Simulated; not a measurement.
# Yb4Cd4I4, a composed functional: a self-consistent calculation at fixed positions

Program: an electronic-structure code (development build), plane waves with its own PAW datasets. The cell is a known structure type with other elements put in, then strained and with its atoms displaced. It was generated, and needn't be a real material.

## Input

Lengths are in Å, energies in eV and positions fractional. Keys for the starting density, mixing and convergence are left out.

```yaml
crystal:
  lattice:
    - [8.193762, 0.090409, 0.030215]
    - [0.052556, 4.713612, -0.007627]
    - [0.034683, -0.01506, 9.347067]
  atoms:
    - { symbol: Yb, position: [0.010843, 0.272066, 0.678508] }
    - { symbol: Yb, position: [0.482937, 0.736981, 0.17562] }
    - { symbol: Yb, position: [0.516436, 0.227006, 0.809464] }
    - { symbol: Yb, position: [0.983226, 0.720764, 0.310023] }
    - { symbol: Cd, position: [0.140005, 0.215511, 0.061066] }
    - { symbol: Cd, position: [0.374065, 0.748645, 0.555189] }
    - { symbol: Cd, position: [0.639406, 0.238004, 0.421743] }
    - { symbol: Cd, position: [0.863514, 0.75361, 0.931249] }
    - { symbol: I, position: [0.280597, 0.273669, 0.362208] }
    - { symbol: I, position: [0.224954, 0.735703, 0.873963] }
    - { symbol: I, position: [0.783872, 0.276898, 0.141212] }
    - { symbol: I, position: [0.718759, 0.727845, 0.603582] }
kpoints:
  mp_grid: { grid: [3, 4, 2], shift: [0.0, 0.5, 0.0] }
magnetization:
  spin_polarized: false
scf:
  occupations: { method: fermi_dirac }
  lower_state_search: "off"
hamiltonian:
  pseudopotentials: { kind: paw }
  xc:
    exchange: { pbe: { weight: 1.0, kappa: 0.833, mu: 0.2386 } }
    correlation: { pbe: { weight: 1.0, beta: 0.0425 } }
basis:
  ecutwfc: 420
```

## Result

- Free energy: -118648.7456 eV per cell, -9887.3955 eV per atom (its zero depends on the PAW datasets)
- Energy extrapolated to zero smearing: -118648.5556 eV per cell
- Valence electrons: 244
- k-points at the start of the run: 12
- Spin: not polarised

Electrons near each atom are the smooth valence density's integral over a sphere (radii in Å: Yb 1.40, Cd 1.40, I 1.40). The spheres may overlap, only waves up to 11 Å⁻¹ are summed, and the values aren't ionic charges.

| Atom | Electrons |
|---|---|
| Yb 1 | 21.98 |
| Yb 2 | 22.00 |
| Yb 3 | 21.98 |
| Yb 4 | 22.01 |
| Cd 5 | 18.79 |
| Cd 6 | 18.80 |
| Cd 7 | 18.84 |
| Cd 8 | 18.76 |
| I 9 | 15.14 |
| I 10 | 15.13 |
| I 11 | 15.16 |
| I 12 | 15.15 |

Long-wave Fourier components of the smooth valence density, as its integral over the cell times exp(-iG·r), in electrons:

| h k l | d, Å | Re | Im |
|---|---|---|---|
| 0 0 1 | 9.347 | -1.18 | -4.95 |
| 1 0 0 | 8.192 | -1.17 | 1.37 |
| 1 0 1 | 6.184 | 17.6 | -4.27 |
| 1 0 -1 | 6.138 | 15.5 | -4.32 |
| 0 1 0 | 4.713 | -7.37 | 0.59 |
| 0 0 2 | 4.673 | -9.78 | 0.51 |
| 0 1 -1 | 4.214 | -2.13 | -3.17 |
| 0 1 1 | 4.202 | 13.8 | 5.50 |
| 1 1 0 | 4.125 | -5.22 | -3.49 |
| 2 0 0 | 4.096 | 20.0 | 3.19 |
| 1 0 2 | 4.072 | 6.25 | -1.53 |
| 1 0 -2 | 4.046 | -9.24 | -0.29 |
| 1 -1 0 | 4.046 | -5.77 | -0.36 |
| 1 1 1 | 3.775 | -3.83 | -5.17 |

This state isn't known to be the ground state.
